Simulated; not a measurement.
# Cl8Ag2Au2, r2SCAN: a self-consistent calculation at fixed positions

Program: an electronic-structure code (development build), plane waves with its own PAW datasets. The cell is strained, with displaced atoms. It was generated, and needn't be a real material.

## Input

Lengths are in Å, energies in eV and positions fractional. Keys for the starting density, mixing and convergence are left out.

```yaml
crystal:
  lattice:
    - [0.052025, 4.082769, 0.034259]
    - [3.019904, -1.956391, 5.516487]
    - [10.33274, 2.124138, -5.656263]
  atoms:
    - { symbol: Cl, position: [0.327352, 0.154178, 0.146998] }
    - { symbol: Cl, position: [0.814683, 0.382932, 0.356792] }
    - { symbol: Cl, position: [0.677143, 0.848435, 0.866529] }
    - { symbol: Cl, position: [0.131152, 0.618361, 0.660092] }
    - { symbol: Cl, position: [0.147227, 0.30462, 0.923125] }
    - { symbol: Cl, position: [0.35075, 0.173111, 0.567866] }
    - { symbol: Cl, position: [0.73879, 0.670435, 0.103686] }
    - { symbol: Cl, position: [0.67214, 0.831801, 0.400264] }
    - { symbol: Ag, position: [0.748579, 0.230794, 0.733121] }
    - { symbol: Ag, position: [0.288015, 0.780289, 0.236518] }
    - { symbol: Au, position: [0.934689, 0.018944, 0.003658] }
    - { symbol: Au, position: [0.503565, 0.485862, 0.510011] }
kpoints:
  mp_grid: { grid: [5, 3, 2], shift: [0.0, 0.0, 0.0] }
magnetization:
  spin_polarized: false
scf:
  occupations: { method: fermi_dirac }
  lower_state_search: "off"
hamiltonian:
  pseudopotentials: { kind: paw }
  xc: r2scan
basis:
  ecutwfc: 500
```

## Result

- Free energy: -50207.3194 eV per cell, -4183.9433 eV per atom (its zero depends on the PAW datasets)
- Energy extrapolated to zero smearing: -50207.3092 eV per cell
- Valence electrons: 132
- k-points at the start of the run: 16
- Spin: not polarised

Electrons near each atom are the smooth valence density's integral over a sphere (radii in Å: Cl 1.28, Ag 1.40, Au 1.40). The spheres may overlap, only waves up to 11 Å⁻¹ are summed, and the values aren't ionic charges.

| Atom | Electrons |
|---|---|
| Cl 1 | 6.15 |
| Cl 2 | 6.25 |
| Cl 3 | 6.27 |
| Cl 4 | 6.18 |
| Cl 5 | 6.48 |
| Cl 6 | 6.42 |
| Cl 7 | 6.21 |
| Cl 8 | 6.15 |
| Ag 9 | 17.80 |
| Ag 10 | 17.90 |
| Au 11 | 18.16 |
| Au 12 | 18.08 |

Long-wave Fourier components of the smooth valence density, as its integral over the cell times exp(-iG·r), in electrons:

| h k l | d, Å | Re | Im |
|---|---|---|---|
| 0 0 1 | 11.764 | 0.14 | -1.43 |
| 0 1 0 | 6.315 | 4.08 | -4.07 |
| 0 0 2 | 5.882 | 4.14 | -8.23 |
| 0 1 -1 | 5.565 | 2.78 | 5.68 |
| 0 1 1 | 5.563 | 62.3 | 0.33 |
| 0 1 -2 | 4.305 | -0.64 | -7.79 |
| 0 1 2 | 4.303 | -4.54 | -4.29 |
| 0 0 3 | 3.921 | 0.80 | 1.80 |
| 1 0 1 | 3.870 | 6.67 | 7.67 |
| 1 0 0 | 3.853 | -6.35 | 8.38 |
| 1 -1 1 | 3.811 | 0.31 | 9.92 |
| 1 -1 0 | 3.795 | 3.05 | 7.78 |
| 1 0 2 | 3.522 | -11.6 | 7.60 |
| 1 0 -1 | 3.484 | 45.1 | -2.71 |

This state isn't known to be the ground state.
